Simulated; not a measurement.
# Ru4As12, PBE: a self-consistent calculation at fixed positions

Program: an electronic-structure code (development build), plane waves with its own PAW datasets. The cell is a known structure type with other elements put in, then strained and with its atoms displaced. It was generated, and needn't be a real material.

## Input

Lengths are in Å, energies in eV and positions fractional. Keys for the starting density, mixing and convergence are left out.

```yaml
crystal:
  lattice:
    - [-4.404993, 4.381977, 4.332565]
    - [4.336008, -4.380167, 4.261771]
    - [4.368359, 4.343534, -4.330756]
  atoms:
    - { symbol: Ru, position: [0.50793, 0.486813, 0.492359] }
    - { symbol: Ru, position: [0.979614, 0.987908, 0.499855] }
    - { symbol: Ru, position: [0.520848, 0.021474, 0.022234] }
    - { symbol: Ru, position: [0.01395, 0.49513, 0.999938] }
    - { symbol: As, position: [0.505432, 0.143573, 0.333663] }
    - { symbol: As, position: [0.813518, 0.132471, 0.656849] }
    - { symbol: As, position: [0.497134, 0.841185, 0.637003] }
    - { symbol: As, position: [0.189913, 0.847405, 0.351425] }
    - { symbol: As, position: [0.320607, 0.474229, 0.138929] }
    - { symbol: As, position: [0.672839, 0.802669, 0.130111] }
    - { symbol: As, position: [0.639969, 0.50528, 0.869493] }
    - { symbol: As, position: [0.341106, 0.225069, 0.874774] }
    - { symbol: As, position: [0.147983, 0.353897, 0.488792] }
    - { symbol: As, position: [0.149472, 0.668995, 0.803118] }
    - { symbol: As, position: [0.874763, 0.660882, 0.500364] }
    - { symbol: As, position: [0.852252, 0.34617, 0.192729] }
kpoints:
  mp_grid: { grid: [3, 3, 3], shift: [0.0, 0.0, 0.5] }
magnetization:
  spin_polarized: false
scf:
  occupations: { method: fermi_dirac }
  lower_state_search: "off"
hamiltonian:
  pseudopotentials: { kind: paw }
  xc: pbe
basis:
  ecutwfc: 420
```

## Result

- Free energy: -81789.8924 eV per cell, -5111.8683 eV per atom (its zero depends on the PAW datasets)
- Energy extrapolated to zero smearing: -81789.7218 eV per cell
- Valence electrons: 244
- k-points at the start of the run: 14
- Spin: not polarised

Electrons near each atom are the smooth valence density's integral over a sphere (radii in Å: Ru 1.40, As 1.40). The spheres may overlap, only waves up to 11 Å⁻¹ are summed, and the values aren't ionic charges.

| Atom | Electrons |
|---|---|
| Ru 1 | 15.22 |
| Ru 2 | 15.49 |
| Ru 3 | 15.44 |
| Ru 4 | 15.38 |
| As 5 | 14.18 |
| As 6 | 14.19 |
| As 7 | 14.01 |
| As 8 | 14.01 |
| As 9 | 14.27 |
| As 10 | 14.18 |
| As 11 | 14.14 |
| As 12 | 14.14 |
| As 13 | 13.97 |
| As 14 | 14.05 |
| As 15 | 14.23 |
| As 16 | 14.24 |

Long-wave Fourier components of the smooth valence density, as its integral over the cell times exp(-iG·r), in electrons:

| h k l | d, Å | Re | Im |
|---|---|---|---|
| 1 -1 0 | 6.188 | -13.5 | 2.89 |
| 1 0 -1 | 6.164 | -20.9 | -1.95 |
| 0 0 1 | 6.136 | -12.3 | -5.23 |
| 1 0 0 | 6.124 | -11.0 | 0.69 |
| 0 1 -1 | 6.122 | -15.1 | -6.39 |
| 0 1 0 | 6.067 | -17.3 | -1.53 |
| 1 -1 1 | 4.363 | -30.7 | 5.44 |
| 1 -1 -1 | 4.352 | -22.8 | -3.68 |
| 1 1 -1 | 4.297 | -37.2 | -6.03 |
| 2 -1 -1 | 3.576 | -19.6 | 7.61 |
| 2 -1 0 | 3.571 | -16.9 | 4.82 |
| 1 0 -2 | 3.556 | -21.7 | 0.59 |
| 1 -2 1 | 3.551 | -23.9 | -3.73 |
| 0 1 -2 | 3.551 | -19.4 | 8.31 |

This state isn't known to be the ground state.
